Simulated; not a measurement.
# FeN, r2SCAN: a self-consistent calculation at fixed positions

Program: an electronic-structure code (development build), plane waves with its own PAW datasets. The cell is a known structure type with other elements put in, at an estimated volume. It was generated, and needn't be a real material.

## Input

Lengths are in Å, energies in eV and positions fractional. Keys for the starting density, mixing and convergence are left out.

```yaml
crystal:
  lattice:
    - [0.0, 2.11301808, 2.11301808]
    - [2.11301808, 0.0, 2.11301808]
    - [2.11301808, 2.11301808, 0.0]
  atoms:
    - { symbol: Fe, position: [0.0, 0.0, 0.0], spin: 4.0 }
    - { symbol: "N", position: [0.5, 0.5, 0.5] }
kpoints:
  mp_grid: { grid: [7, 7, 7], shift: [0.0, 0.0, 0.0] }
magnetization:
  spin_polarized: true
scf:
  occupations: { method: fermi_dirac, width: 0.0205 }
hamiltonian:
  pseudopotentials: { kind: paw }
  xc: r2scan
basis:
  ecutwfc: 500
```

## Result

- Free energy: -4870.4381 eV per cell, -2435.2191 eV per atom (its zero depends on the PAW datasets)
- Energy extrapolated to zero smearing: -4870.4361 eV per cell
- Valence electrons: 21
- k-points at the start of the run: 20
- Spin: collinear
- Total spin moment of the cell: about 3.8 μB

Electrons near each atom are the smooth valence density's integral over a sphere (radii in Å: Fe 1.40, N 1.02). The spheres may overlap, only waves up to 11 Å⁻¹ are summed, and the values aren't ionic charges. The spin moments are the program's own, from other spheres that don't overlap.

| Atom | Electrons | Spin moment, μB |
|---|---|---|
| Fe 1 | 15.79 | 3.31 |
| N 2 | 4.93 | 0.24 |

Long-wave Fourier components of the smooth valence density, as its integral over the cell times exp(-iG·r), in electrons:

| h k l | d, Å | Re | Im |
|---|---|---|---|
| 0 0 1 | 2.440 | 7.09 | 0.00 |
| 0 1 0 | 2.440 | 7.09 | 0.00 |
| 1 0 0 | 2.440 | 7.09 | 0.00 |
| 1 1 1 | 2.440 | 7.09 | 0.00 |
| 0 1 1 | 2.113 | 11.1 | 0.00 |
| 1 0 1 | 2.113 | 11.1 | 0.00 |
| 1 1 0 | 2.113 | 11.1 | 0.00 |
| 0 1 -1 | 1.494 | 6.93 | 0.00 |
| 1 0 -1 | 1.494 | 6.93 | 0.00 |
| 1 1 2 | 1.494 | 6.93 | 0.00 |
| 1 -1 0 | 1.494 | 6.93 | 0.00 |
| 1 2 1 | 1.494 | 6.93 | 0.00 |
| 2 1 1 | 1.494 | 6.93 | 0.00 |
| 0 1 2 | 1.274 | 3.98 | 0.00 |

This state isn't known to be the ground state.
